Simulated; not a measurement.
# PdCl6Rb2, PBE: a self-consistent calculation at fixed positions

Program: an electronic-structure code (development build), plane waves with its own PAW datasets. The cell is a known structure type with other elements put in, then strained and with its atoms displaced. It was generated, and needn't be a real material.

## Input

Lengths are in Å, energies in eV and positions fractional. Keys for the starting density, mixing and convergence are left out.

```yaml
crystal:
  lattice:
    - [0.267793, 4.954388, 5.149047]
    - [4.95906, 0.226607, 5.190233]
    - [5.15137, 5.187884, 0.034296]
  atoms:
    - { symbol: Pd, position: [0.975545, 0.992612, 0.041729] }
    - { symbol: Cl, position: [0.800471, 0.190606, 0.228913] }
    - { symbol: Cl, position: [0.226639, 0.769871, 0.209865] }
    - { symbol: Cl, position: [0.178049, 0.788697, 0.807172] }
    - { symbol: Cl, position: [0.78705, 0.197394, 0.797934] }
    - { symbol: Cl, position: [0.221001, 0.22236, 0.766511] }
    - { symbol: Cl, position: [0.802748, 0.790858, 0.184561] }
    - { symbol: Rb, position: [0.245211, 0.278283, 0.241973] }
    - { symbol: Rb, position: [0.733854, 0.791086, 0.750776] }
kpoints:
  mp_grid: { grid: [3, 3, 3], shift: [0.5, 0.0, 0.0] }
magnetization:
  spin_polarized: false
scf:
  occupations: { method: fermi_dirac }
  lower_state_search: "off"
hamiltonian:
  pseudopotentials: { kind: paw }
  xc: pbe
basis:
  ecutwfc: 420
```

## Result

- Free energy: -19989.7697 eV per cell, -2221.0855 eV per atom (its zero depends on the PAW datasets)
- Energy extrapolated to zero smearing: -19989.7696 eV per cell
- Valence electrons: 78
- k-points at the start of the run: 14
- Spin: not polarised

Electrons near each atom are the smooth valence density's integral over a sphere (radii in Å: Pd 1.40, Cl 1.28, Rb 1.40). The spheres may overlap, only waves up to 11 Å⁻¹ are summed, and the values aren't ionic charges.

| Atom | Electrons |
|---|---|
| Pd 1 | 18.97 |
| Cl 2 | 6.78 |
| Cl 3 | 6.44 |
| Cl 4 | 6.38 |
| Cl 5 | 6.36 |
| Cl 6 | 6.21 |
| Cl 7 | 6.64 |
| Rb 8 | 7.45 |
| Rb 9 | 7.45 |

Long-wave Fourier components of the smooth valence density, as the integral over the cell of the density times exp(-iG·r), in electrons:

| h k l | d, Å | Re | Im |
|---|---|---|---|
| 1 1 1 | 5.989 | 22.6 | -0.71 |
| 0 0 1 | 5.936 | 24.6 | -3.83 |
| 0 1 0 | 5.624 | 24.6 | 0.93 |
| 1 0 0 | 5.563 | 24.1 | 2.19 |
| 1 1 0 | 5.152 | 14.0 | 8.32 |
| 1 0 1 | 4.942 | 13.9 | -1.75 |
| 0 1 1 | 4.905 | 14.3 | 1.77 |
| 1 1 2 | 3.655 | 15.4 | -2.92 |
| 1 2 1 | 3.580 | 15.2 | -3.11 |
| 0 1 -1 | 3.571 | 15.4 | 3.56 |
| 2 1 1 | 3.562 | 15.6 | 1.59 |
| 1 0 -1 | 3.526 | 16.0 | 5.90 |
| 1 -1 0 | 3.330 | 15.7 | 4.76 |
| 2 2 1 | 3.120 | 9.46 | 2.11 |

This state isn't known to be the ground state.
